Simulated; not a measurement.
# Nb4P4, a composed functional: a self-consistent calculation at fixed positions

Program: an electronic-structure code (development build), plane waves with its own PAW datasets. The cell is strained, with displaced atoms. It was generated, and needn't be a real material.

## Input

Lengths are in Å, energies in eV and positions fractional. Keys for the starting density, mixing and convergence are left out.

```yaml
crystal:
  lattice:
    - [-1.465927, 1.482644, 5.862927]
    - [3.223936, 0.05975, 0.067882]
    - [0.119499, 6.832962, -0.228743]
  atoms:
    - { symbol: Nb, position: [0.995094, 0.013866, 0.028177] }
    - { symbol: Nb, position: [0.971141, 0.994474, 0.516642] }
    - { symbol: Nb, position: [0.471777, 0.201622, 0.625102] }
    - { symbol: Nb, position: [0.473437, 0.203082, 0.125035] }
    - { symbol: P, position: [0.997725, 0.43978, 0.258659] }
    - { symbol: P, position: [0.008772, 0.475728, 0.765163] }
    - { symbol: P, position: [0.520583, 0.737552, 0.888123] }
    - { symbol: P, position: [0.510742, 0.801748, 0.376315] }
kpoints:
  mp_grid: { grid: [2, 4, 2], shift: [0, 0, 0] }
magnetization:
  spin_polarized: false
scf:
  occupations: { method: fermi_dirac }
hamiltonian:
  pseudopotentials: { kind: paw }
  xc:
    exchange: hjs_pbesol
    correlation: pbesol
    exx: { coeff: 0.224, omega: 0.209 }
basis:
  ecutwfc: 420
```

## Result

The hybrid ran on the mesh above. Its free energy and density were then corrected to a 3×6×3 mesh, by adding the change that a PBEsol run showed between the two meshes.

- Free energy: -21024.2496 eV per cell, -2628.0312 eV per atom (its zero depends on the PAW datasets)
- Valence electrons: 72
- k-points at the start of the run: 12
- Spin: not polarised

Electrons near each atom are the smooth valence density's integral over a sphere (radii in Å: Nb 1.40, P 1.39). The spheres may overlap, only waves up to 11 Å⁻¹ are summed, and the values aren't ionic charges.

| Atom | Electrons |
|---|---|
| Nb 1 | 11.84 |
| Nb 2 | 11.68 |
| Nb 3 | 11.65 |
| Nb 4 | 11.85 |
| P 5 | 5.49 |
| P 6 | 5.07 |
| P 7 | 5.18 |
| P 8 | 5.32 |

Long-wave Fourier components of the smooth valence density, as its integral over the cell times exp(-iG·r), in electrons:

| h k l | d, Å | Re | Im |
|---|---|---|---|
| 0 0 1 | 6.674 | 0.27 | -1.05 |
| 1 0 0 | 5.940 | 0.16 | -0.83 |
| 1 0 1 | 5.003 | 0.07 | -1.83 |
| 1 0 -1 | 4.028 | -0.01 | -0.65 |
| 0 0 2 | 3.337 | 10.7 | -14.4 |
| 1 0 2 | 3.220 | 6.84 | 8.46 |
| 0 1 0 | 3.142 | 15.2 | -11.4 |
| 1 -1 0 | 3.075 | 8.16 | -7.12 |
| 2 0 0 | 2.970 | 32.6 | 6.50 |
| 2 0 1 | 2.960 | 0.64 | -2.98 |
| 0 1 1 | 2.936 | -1.22 | -1.72 |
| 1 -1 1 | 2.827 | 0.84 | -0.10 |
| 1 -1 -1 | 2.760 | 0.12 | -0.07 |
| 0 1 -1 | 2.757 | -0.18 | 0.30 |

This state isn't known to be the ground state.
